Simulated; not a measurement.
# Nb2Be2O6, PBE: a self-consistent calculation at fixed positions

Program: an electronic-structure code (development build), plane waves with its own PAW datasets. The cell is a known structure type with other elements put in, at an estimated volume. It was generated, and needn't be a real material.

## Input

Lengths are in Å, energies in eV and positions fractional. Keys for the starting density, mixing and convergence are left out.

```yaml
crystal:
  lattice:
    - [2.489239, 4.311488, 0.0]
    - [-2.489239, 4.311488, 0.0]
    - [0.0, -2.874322, 4.450272]
  atoms:
    - { symbol: Nb, position: [0.2105, 0.2105, 0.6315] }
    - { symbol: Nb, position: [0.7105, 0.7105, 0.1315] }
    - { symbol: Be, position: [0.0, 0.0, 0.0] }
    - { symbol: Be, position: [0.5, 0.5, 0.5] }
    - { symbol: O, position: [0.1205, 0.3997, 0.3135] }
    - { symbol: O, position: [0.7933, 0.1205, 0.3135] }
    - { symbol: O, position: [0.3997, 0.7933, 0.3135] }
    - { symbol: O, position: [0.2933, 0.8997, 0.8135] }
    - { symbol: O, position: [0.8997, 0.6205, 0.8135] }
    - { symbol: O, position: [0.6205, 0.2933, 0.8135] }
kpoints:
  mp_grid: { grid: [5, 5, 4], shift: [0.0, 0.0, 0.5] }
magnetization:
  spin_polarized: false
scf:
  occupations: { method: fermi_dirac }
  lower_state_search: "off"
hamiltonian:
  pseudopotentials: { kind: paw }
  xc: pbe
basis:
  ecutwfc: 420
```

## Result

- Free energy: -12701.5793 eV per cell, -1270.1579 eV per atom (its zero depends on the PAW datasets)
- Energy extrapolated to zero smearing: -12701.4937 eV per cell
- Valence electrons: 66
- k-points at the start of the run: 30
- Spin: not polarised

Electrons near each atom are the smooth valence density's integral over a sphere (radii in Å: Nb 1.40, Be 1.31, O 0.95). The spheres may overlap, only waves up to 11 Å⁻¹ are summed, and the values aren't ionic charges.

| Atom | Electrons |
|---|---|
| Nb 1 | 12.04 |
| Nb 2 | 12.04 |
| Be 3 | 2.32 |
| Be 4 | 2.32 |
| O 5 | 5.81 |
| O 6 | 5.81 |
| O 7 | 5.81 |
| O 8 | 5.81 |
| O 9 | 5.81 |
| O 10 | 5.81 |

Long-wave Fourier components of the smooth valence density, as its integral over the cell times exp(-iG·r), in electrons:

| h k l | d, Å | Re | Im |
|---|---|---|---|
| 1 1 0 | 3.622 | -10.5 | -10.5 |
| 0 1 -1 | 3.622 | -10.5 | 10.5 |
| 1 0 -1 | 3.622 | -10.5 | 10.5 |
| 1 1 -2 | 2.639 | 3.88 | -9.33 |
| 0 1 1 | 2.639 | 3.88 | 9.33 |
| 1 0 1 | 2.639 | 3.88 | 9.33 |
| 1 2 -1 | 2.489 | -0.06 | 0.00 |
| 1 -1 0 | 2.489 | -0.06 | 0.00 |
| 2 1 -1 | 2.489 | -0.06 | 0.00 |
| 0 0 2 | 2.225 | -15.1 | 5.91 |
| 1 2 0 | 2.172 | 15.6 | -6.56 |
| 1 2 -2 | 2.172 | -15.6 | -6.56 |
| 2 1 0 | 2.172 | -15.6 | 6.56 |
| 2 1 -2 | 2.172 | 15.6 | 6.56 |

This state isn't known to be the ground state.
